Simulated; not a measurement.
# ReCaBa2O6, PBE +U: a self-consistent calculation at fixed positions

Program: an electronic-structure code (development build), plane waves with its own PAW datasets. The cell is a known structure type with other elements put in, at an estimated volume. It was generated, and needn't be a real material.

## Input

Lengths are in Å, energies in eV and positions fractional. Keys for the starting density, mixing and convergence are left out.

```yaml
crystal:
  lattice:
    - [0.0, 4.23050067, 4.23050067]
    - [4.23050067, 0.0, 4.23050067]
    - [4.23050067, 4.23050067, 0.0]
  symmetry: { detect: false, time_reversal: true }
  atoms:
    - { symbol: Re, position: [0.0, 0.0, 0.0], spin: 1.0 }
    - { symbol: Ca, position: [0.5, 0.5, 0.5] }
    - { symbol: Ba, position: [0.25, 0.25, 0.25] }
    - { symbol: Ba, position: [0.75, 0.75, 0.75] }
    - { symbol: O, position: [0.769471651, 0.230528349, 0.230528349] }
    - { symbol: O, position: [0.230528349, 0.769471651, 0.769471651] }
    - { symbol: O, position: [0.230528349, 0.769471651, 0.230528349] }
    - { symbol: O, position: [0.769471651, 0.230528349, 0.769471651] }
    - { symbol: O, position: [0.230528349, 0.230528349, 0.769471651] }
    - { symbol: O, position: [0.769471651, 0.769471651, 0.230528349] }
kpoints:
  mp_grid: { grid: [4, 4, 4], shift: [0.0, 0.0, 0.0] }
magnetization:
  spin_polarized: true
scf:
  occupations: { method: gaussian, width: 0.0134 }
  lower_state_search: "off"
hamiltonian:
  pseudopotentials: { kind: paw }
  xc: pbe
  hubbard:
    projectors: all-electron-ortho-atomic
    sites: [{ l: d, u_eff: 3.26, site: 0 }]
basis:
  ecutwfc: 420
```

## Result

- Free energy: -27995.3219 eV per cell, -2799.5322 eV per atom (its zero depends on the PAW datasets)
- Energy extrapolated to zero smearing: -27995.3219 eV per cell
- Valence electrons: 81
- k-points at the start of the run: 36
- Spin: collinear
- Total spin moment of the cell: about 1.0 μB

Electrons near each atom are the smooth valence density's integral over a sphere (radii in Å: Re 1.40, Ca 1.40, Ba 1.40, O 0.95). The spheres may overlap, only waves up to 11 Å⁻¹ are summed, and the values aren't ionic charges. The spin moments are the program's own, from other spheres that don't overlap.

| Atom | Electrons | Spin moment, μB |
|---|---|---|
| Re 1 | 14.38 | 0.49 |
| Ca 2 | 8.79 | 0.01 |
| Ba 3 | 7.34 | 0.01 |
| Ba 4 | 7.34 | 0.01 |
| O 5 | 5.70 | 0.01 |
| O 6 | 5.70 | 0.01 |
| O 7 | 5.70 | 0.01 |
| O 8 | 5.70 | 0.01 |
| O 9 | 5.70 | 0.01 |
| O 10 | 5.70 | 0.01 |

Eigenvalues of the Hubbard occupation matrices (spin up; spin down):

- Re 1 5d: 0.44 0.44 0.47 0.47 0.94; 0.34 0.39 0.39 0.42 0.42

Long-wave Fourier components of the smooth valence density, as the integral over the cell of the density times exp(-iG·r), in electrons:

| h k l | d, Å | Re | Im |
|---|---|---|---|
| 0 0 1 | 4.885 | 7.69 | 0.00 |
| 0 1 0 | 4.885 | 7.69 | 0.00 |
| 1 0 0 | 4.885 | 7.69 | 0.00 |
| 1 1 1 | 4.885 | 7.68 | 0.00 |
| 0 1 1 | 4.231 | 17.5 | 0.00 |
| 1 0 1 | 4.231 | 17.5 | 0.00 |
| 1 1 0 | 4.231 | 17.5 | 0.00 |
| 0 1 -1 | 2.991 | 11.9 | 0.00 |
| 1 0 -1 | 2.991 | 11.9 | 0.00 |
| 1 1 2 | 2.991 | 11.8 | 0.00 |
| 1 2 1 | 2.991 | 11.8 | 0.00 |
| 1 -1 0 | 2.991 | 11.9 | 0.00 |
| 2 1 1 | 2.991 | 11.8 | 0.00 |
| 0 1 2 | 2.551 | 0.79 | 0.00 |

This state isn't known to be the ground state.
